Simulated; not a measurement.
# CsGaHSn, r2SCAN with spin-orbit coupling: a self-consistent calculation at fixed positions

Program: an electronic-structure code (development build), plane waves with its own PAW datasets. The cell is a known structure type with other elements put in, at an estimated volume. It was generated, and needn't be a real material.

## Input

Lengths are in Å, energies in eV and positions fractional. Keys for the starting density, mixing and convergence are left out.

```yaml
crystal:
  lattice:
    - [4.7729, 0.0, 0.0]
    - [-2.38645, 4.133453, 0.0]
    - [0.0, 0.0, 5.546573]
  atoms:
    - { symbol: Cs, position: [0.0, 0.0, 0.0] }
    - { symbol: Ga, position: [0.6667, 0.3333, 0.5509] }
    - { symbol: H, position: [0.6667, 0.3333, 0.8737] }
    - { symbol: Sn, position: [0.3333, 0.6667, 0.4424] }
kpoints:
  mp_grid: { grid: [4, 4, 3], shift: [0.0, 0.0, 0.0] }
magnetization:
  noncollinear: true
  spin_orbit: true
scf:
  occupations: { method: gaussian, width: 0.0212 }
hamiltonian:
  pseudopotentials: { kind: paw_fr }
  xc: r2scan
basis:
  ecutwfc: 500
```

## Result

- Free energy: -15505.3469 eV per cell, -3876.3367 eV per atom (its zero depends on the PAW datasets)
- Energy extrapolated to zero smearing: -15505.3462 eV per cell
- Valence electrons: 37
- k-points at the start of the run: 17
- Spin: spinor wavefunctions, with every site's spin moment under 0.01 μB

Electrons near each atom are the smooth valence density's integral over a sphere (radii in Å: Cs 1.40, Ga 1.40, H 0.66, Sn 1.40). The spheres may overlap, only waves up to 11 Å⁻¹ are summed, and the values aren't ionic charges.

| Atom | Electrons |
|---|---|
| Cs 1 | 6.71 |
| Ga 2 | 11.96 |
| H 3 | 0.63 |
| Sn 4 | 12.21 |

Long-wave Fourier components of the smooth valence density, as its integral over the cell times exp(-iG·r), in electrons:

| h k l | d, Å | Re | Im |
|---|---|---|---|
| 0 0 1 | 5.547 | -14.9 | 0.12 |
| 1 0 0 | 4.133 | -5.97 | 1.00 |
| 0 1 0 | 4.133 | -5.97 | -1.00 |
| 1 -1 0 | 4.133 | -5.98 | -1.00 |
| 1 0 1 | 3.314 | 6.16 | -0.44 |
| 1 0 -1 | 3.314 | 17.8 | -0.02 |
| 0 1 1 | 3.314 | 17.8 | 0.02 |
| 0 1 -1 | 3.314 | 6.16 | 0.44 |
| 1 -1 1 | 3.314 | 17.8 | 0.02 |
| 1 -1 -1 | 3.314 | 6.18 | 0.44 |
| 0 0 2 | 2.773 | 15.2 | 0.65 |
| 1 1 0 | 2.386 | 16.4 | 0.00 |
| 2 -1 0 | 2.386 | 16.4 | 0.00 |
| 1 -2 0 | 2.386 | 16.4 | 0.00 |

A later search on this cell and these settings reached a state 53 meV per atom lower, so the state above isn't the ground state.
